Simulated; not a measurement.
# Pt4Ho2, PBE: a self-consistent calculation at fixed positions

Program: an electronic-structure code (development build), plane waves with its own PAW datasets. The cell matches entry 1537883 of the Crystallography Open Database, at 1.017 times its volume per atom.

## Input

Lengths are in Å, energies in eV and positions fractional. Keys for the starting density, mixing and convergence are left out.

```yaml
crystal:
  lattice:
    - [0.0, 3.81476949, 3.81476949]
    - [3.81476949, 0.0, 3.81476949]
    - [3.81476949, 3.81476949, 0.0]
  atoms:
    - { symbol: Pt, position: [0.625, 0.625, 0.625] }
    - { symbol: Pt, position: [0.125, 0.625, 0.625] }
    - { symbol: Pt, position: [0.625, 0.625, 0.125] }
    - { symbol: Pt, position: [0.625, 0.125, 0.625] }
    - { symbol: Ho, position: [0.0, 0.0, 0.0], spin: 4.0 }
    - { symbol: Ho, position: [0.25, 0.25, 0.25], spin: 4.0 }
kpoints:
  mp_grid: { grid: [4, 4, 4], shift: [0.0, 0.0, 0.0] }
magnetization:
  spin_polarized: true
scf:
  occupations: { method: fermi_dirac, width: 0.0497 }
hamiltonian:
  pseudopotentials: { kind: paw }
  xc: pbe
basis:
  ecutwfc: 420
```

## Result

- Free energy: -72737.1438 eV per cell, -12122.8573 eV per atom (its zero depends on the PAW datasets)
- Energy extrapolated to zero smearing: -72737.1065 eV per cell
- Valence electrons: 114
- k-points at the start of the run: 36 (the crystal's symmetry wasn't imposed)
- Spin: collinear
- Total spin moment of the cell: about 7.2 μB

Electrons near each atom are the smooth valence density's integral over a sphere (radii in Å: Pt 1.40, Ho 1.40). The spheres may overlap, only waves up to 11 Å⁻¹ are summed, and the values aren't ionic charges. The spin moments are the program's own, from other spheres that don't overlap.

| Atom | Electrons | Spin moment, μB |
|---|---|---|
| Pt 1 | 17.16 | 0.02 |
| Pt 2 | 17.16 | 0.01 |
| Pt 3 | 17.16 | 0.01 |
| Pt 4 | 17.16 | 0.01 |
| Ho 5 | 18.91 | 3.57 |
| Ho 6 | 18.91 | 3.57 |

Long-wave Fourier components of the smooth valence density, as its integral over the cell times exp(-iG·r), in electrons:

| h k l | d, Å | Re | Im |
|---|---|---|---|
| 0 0 1 | 4.405 | -3.35 | 3.35 |
| 0 1 0 | 4.405 | -3.35 | 3.35 |
| 1 0 0 | 4.405 | -3.35 | 3.35 |
| 1 1 1 | 4.405 | -3.35 | -3.35 |
| 0 1 -1 | 2.697 | 24.9 | 0.00 |
| 1 0 -1 | 2.697 | 24.9 | 0.00 |
| 1 1 2 | 2.697 | 24.9 | 0.00 |
| 1 2 1 | 2.697 | 24.9 | 0.00 |
| 1 -1 0 | 2.697 | 24.9 | 0.00 |
| 2 1 1 | 2.697 | 24.9 | 0.00 |
| 0 1 2 | 2.300 | 22.2 | 22.2 |
| 0 2 1 | 2.300 | 22.2 | 22.2 |
| 1 0 2 | 2.300 | 22.2 | 22.2 |
| 1 1 -1 | 2.300 | 22.2 | -22.2 |

This state isn't known to be the ground state. An open f shell has many self-consistent states, and a run often ends in a higher one.
